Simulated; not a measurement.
# ZnBr2, r2SCAN: a self-consistent calculation at fixed positions

Program: an electronic-structure code (development build), plane waves with its own PAW datasets. The cell is a known structure type with other elements put in, then strained and with its atoms displaced. It was generated, and needn't be a real material.

## Input

Lengths are in Å, energies in eV and positions fractional. Keys for the starting density, mixing and convergence are left out.

```yaml
crystal:
  lattice:
    - [3.682681, 0.000416, -0.002082]
    - [-1.84098, 3.180737, 0.005366]
    - [-0.00342, 0.008206, 6.125106]
  atoms:
    - { symbol: Zn, position: [0.969259, 0.964576, 0.998664] }
    - { symbol: Br, position: [0.263474, 0.557851, 0.287232] }
    - { symbol: Br, position: [0.635952, 0.28884, 0.770358] }
kpoints:
  mp_grid: { grid: [6, 6, 3], shift: [0.5, 0.5, 0.0] }
magnetization:
  spin_polarized: false
scf:
  occupations: { method: fermi_dirac }
  lower_state_search: "off"
hamiltonian:
  pseudopotentials: { kind: paw }
  xc: r2scan
basis:
  ecutwfc: 500
```

## Result

- Free energy: -8914.0859 eV per cell, -2971.3620 eV per atom (its zero depends on the PAW datasets)
- Energy extrapolated to zero smearing: -8914.0859 eV per cell
- Valence electrons: 26
- k-points at the start of the run: 54
- Spin: not polarised

Electrons near each atom are the smooth valence density's integral over a sphere (radii in Å: Zn 1.40, Br 1.40). The spheres may overlap, only waves up to 11 Å⁻¹ are summed, and the values aren't ionic charges.

| Atom | Electrons |
|---|---|
| Zn 1 | 11.06 |
| Br 2 | 6.10 |
| Br 3 | 6.16 |

Long-wave Fourier components of the smooth valence density, as its integral over the cell times exp(-iG·r), in electrons:

| h k l | d, Å | Re | Im |
|---|---|---|---|
| 0 0 1 | 6.125 | 10.1 | 0.10 |
| 1 0 0 | 3.188 | 6.12 | 0.88 |
| 1 -1 0 | 3.187 | 5.94 | 0.20 |
| 0 1 0 | 3.181 | 4.66 | -0.07 |
| 0 0 2 | 3.062 | 2.92 | 2.27 |
| 1 -1 -1 | 2.830 | 3.60 | -0.37 |
| 1 0 1 | 2.828 | 3.38 | 1.00 |
| 1 0 -1 | 2.827 | 12.2 | 3.74 |
| 0 1 1 | 2.826 | 11.7 | 3.04 |
| 1 -1 1 | 2.824 | 12.5 | -1.74 |
| 0 1 -1 | 2.820 | 5.05 | -0.56 |
| 1 -1 -2 | 2.211 | 8.14 | -0.09 |
| 0 1 2 | 2.209 | 8.21 | 1.84 |
| 1 0 2 | 2.209 | 7.91 | 1.40 |

This state isn't known to be the ground state.
